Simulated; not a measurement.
# Rb2V4O8, PBE +U: a self-consistent calculation at fixed positions

Program: an electronic-structure code (development build), plane waves with its own PAW datasets. The cell is a known structure type with other elements put in, at an estimated volume. It was generated, and needn't be a real material.

## Input

Lengths are in Å, energies in eV and positions fractional. Keys for the starting density, mixing and convergence are left out.

```yaml
crystal:
  lattice:
    - [0.0, 4.64968174, 4.64968174]
    - [4.64968174, 0.0, 4.64968174]
    - [4.64968174, 4.64968174, 0.0]
  atoms:
    - { symbol: Rb, position: [0.0, 0.0, 0.0], spin: 0.0 }
    - { symbol: Rb, position: [0.25, 0.25, 0.25], spin: 0.0 }
    - { symbol: V, position: [0.625, 0.625, 0.625], spin: 2.0 }
    - { symbol: V, position: [0.125, 0.625, 0.625], spin: 2.0 }
    - { symbol: V, position: [0.625, 0.625, 0.125], spin: 2.0 }
    - { symbol: V, position: [0.625, 0.125, 0.625], spin: 2.0 }
    - { symbol: O, position: [0.385, 0.385, 0.385], spin: 0.0 }
    - { symbol: O, position: [0.405, 0.865, 0.865], spin: 0.0 }
    - { symbol: O, position: [0.385, 0.385, 0.845], spin: 0.0 }
    - { symbol: O, position: [0.865, 0.405, 0.865], spin: 0.0 }
    - { symbol: O, position: [0.845, 0.385, 0.385], spin: 0.0 }
    - { symbol: O, position: [0.865, 0.865, 0.865], spin: 0.0 }
    - { symbol: O, position: [0.385, 0.845, 0.385], spin: 0.0 }
    - { symbol: O, position: [0.865, 0.865, 0.405], spin: 0.0 }
kpoints:
  mp_grid: { grid: [4, 4, 4], shift: [0.0, 0.0, 0.0] }
magnetization:
  spin_polarized: true
scf:
  occupations: { method: methfessel_paxton, width: 0.0111 }
hamiltonian:
  pseudopotentials: { kind: paw }
  xc: pbe
  hubbard:
    projectors: all-electron-ortho-atomic
    sites: [{ species: V, l: d, u: 5.17, j: 0.53 }]
basis:
  ecutwfc: 420
```

## Result

- Free energy: -22709.6930 eV per cell, -1622.1209 eV per atom (its zero depends on the PAW datasets)
- Energy extrapolated to zero smearing: -22709.6931 eV per cell
- Valence electrons: 118
- k-points at the start of the run: 36 (the crystal's symmetry wasn't imposed)
- Spin: collinear
- Total spin moment of the cell: about 6.0 μB

Electrons near each atom are the smooth valence density's integral over a sphere (radii in Å: Rb 1.40, V 1.40, O 0.95). The spheres may overlap, only waves up to 11 Å⁻¹ are summed, and the values aren't ionic charges. The spin moments are the program's own, from other spheres that don't overlap.

| Atom | Electrons | Spin moment, μB |
|---|---|---|
| Rb 1 | 7.94 | -0.10 |
| Rb 2 | 7.94 | -0.10 |
| V 3 | 11.72 | 1.74 |
| V 4 | 11.71 | 1.68 |
| V 5 | 11.71 | 1.68 |
| V 6 | 11.71 | 1.68 |
| O 7 | 5.61 | -0.15 |
| O 8 | 5.60 | -0.23 |
| O 9 | 5.59 | -0.26 |
| O 10 | 5.59 | -0.26 |
| O 11 | 5.60 | -0.23 |
| O 12 | 5.61 | -0.15 |
| O 13 | 5.59 | -0.26 |
| O 14 | 5.59 | -0.26 |

Long-wave Fourier components of the smooth valence density, as its integral over the cell times exp(-iG·r), in electrons:

| h k l | d, Å | Re | Im |
|---|---|---|---|
| 0 0 1 | 5.369 | -11.4 | 11.4 |
| 0 1 0 | 5.369 | -11.4 | 11.4 |
| 1 0 0 | 5.369 | -11.4 | 11.4 |
| 1 1 1 | 5.369 | -11.4 | -11.4 |
| 0 1 1 | 4.650 | 0.00 | 0.05 |
| 0 1 -1 | 3.288 | 10.1 | 0.00 |
| 1 0 -1 | 3.288 | 10.1 | 0.00 |
| 1 1 2 | 3.288 | 10.1 | 0.00 |
| 1 2 1 | 3.288 | 10.1 | 0.00 |
| 1 -1 0 | 3.288 | 10.1 | 0.00 |
| 2 1 1 | 3.288 | 10.0 | 0.00 |
| 0 1 2 | 2.804 | 14.0 | 14.0 |
| 0 2 1 | 2.804 | 14.0 | 14.0 |
| 1 0 2 | 2.804 | 14.0 | 14.0 |

This state isn't known to be the ground state.
